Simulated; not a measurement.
# O9BaTa2Bi2, PBE: a self-consistent calculation at fixed positions

Program: an electronic-structure code (development build), plane waves with its own PAW datasets. The cell matches entry 1526608 of the Crystallography Open Database, at 0.980 times its volume per atom.

## Input

Lengths are in Å, energies in eV and positions fractional. Keys for the starting density, mixing and convergence are left out.

```yaml
crystal:
  lattice:
    - [0.0, 3.900677, 0.0]
    - [3.900677, 0.0, 0.0]
    - [1.950338, 1.950338, -12.709163]
  atoms:
    - { symbol: O, position: [0.34032, 0.34032, 0.31936] }
    - { symbol: O, position: [0.65968, 0.65968, 0.68064] }
    - { symbol: Ba, position: [0.0, 0.0, 0.0] }
    - { symbol: Ta, position: [0.412, 0.412, 0.176] }
    - { symbol: Ta, position: [0.588, 0.588, 0.824] }
    - { symbol: O, position: [0.5, 0.5, 0.0] }
    - { symbol: O, position: [0.75, 0.25, 0.5] }
    - { symbol: O, position: [0.25, 0.75, 0.5] }
    - { symbol: O, position: [0.92127, 0.42127, 0.15746] }
    - { symbol: O, position: [0.42127, 0.92127, 0.15746] }
    - { symbol: O, position: [0.07873, 0.57873, 0.84254] }
    - { symbol: O, position: [0.57873, 0.07873, 0.84254] }
    - { symbol: Bi, position: [0.20187, 0.20187, 0.59626] }
    - { symbol: Bi, position: [0.79813, 0.79813, 0.40374] }
kpoints:
  mp_grid: { grid: [5, 5, 2], shift: [0.0, 0.0, 0.5] }
magnetization:
  spin_polarized: false
scf:
  occupations: { method: fermi_dirac }
  lower_state_search: "off"
hamiltonian:
  pseudopotentials: { kind: paw }
  xc: pbe
basis:
  ecutwfc: 420
```

## Result

- Free energy: -55724.2267 eV per cell, -3980.3019 eV per atom (its zero depends on the PAW datasets)
- Energy extrapolated to zero smearing: -55724.2264 eV per cell
- Valence electrons: 120
- k-points at the start of the run: 15
- Spin: not polarised

Electrons near each atom are the smooth valence density's integral over a sphere (radii in Å: O 0.95, Ba 1.40, Ta 1.40, Bi 1.40). The spheres may overlap, only waves up to 11 Å⁻¹ are summed, and the values aren't ionic charges.

| Atom | Electrons |
|---|---|
| O 1 | 5.73 |
| O 2 | 5.73 |
| Ba 3 | 7.48 |
| Ta 4 | 12.15 |
| Ta 5 | 12.15 |
| O 6 | 5.70 |
| O 7 | 5.67 |
| O 8 | 5.67 |
| O 9 | 5.82 |
| O 10 | 5.82 |
| O 11 | 5.82 |
| O 12 | 5.82 |
| Bi 13 | 12.57 |
| Bi 14 | 12.57 |

Long-wave Fourier components of the smooth valence density, as its integral over the cell times exp(-iG·r), in electrons:

| h k l | d, Å | Re | Im |
|---|---|---|---|
| 0 0 1 | 12.709 | -0.91 | 0.00 |
| 0 0 2 | 6.355 | 4.31 | 0.00 |
| 0 0 3 | 4.236 | -22.2 | 0.00 |
| 0 1 0 | 3.856 | -13.7 | 0.00 |
| 0 1 1 | 3.856 | -13.7 | 0.00 |
| 1 0 0 | 3.856 | -13.7 | 0.00 |
| 1 0 1 | 3.856 | -13.7 | 0.00 |
| 0 1 2 | 3.543 | -3.59 | 0.00 |
| 0 1 -1 | 3.543 | -3.59 | 0.00 |
| 1 0 2 | 3.543 | -3.59 | 0.00 |
| 1 0 -1 | 3.543 | -3.59 | 0.00 |
| 0 0 4 | 3.177 | -12.9 | 0.00 |
| 0 1 3 | 3.095 | 24.7 | 0.00 |
| 0 1 -2 | 3.095 | 24.7 | 0.00 |

This state isn't known to be the ground state.
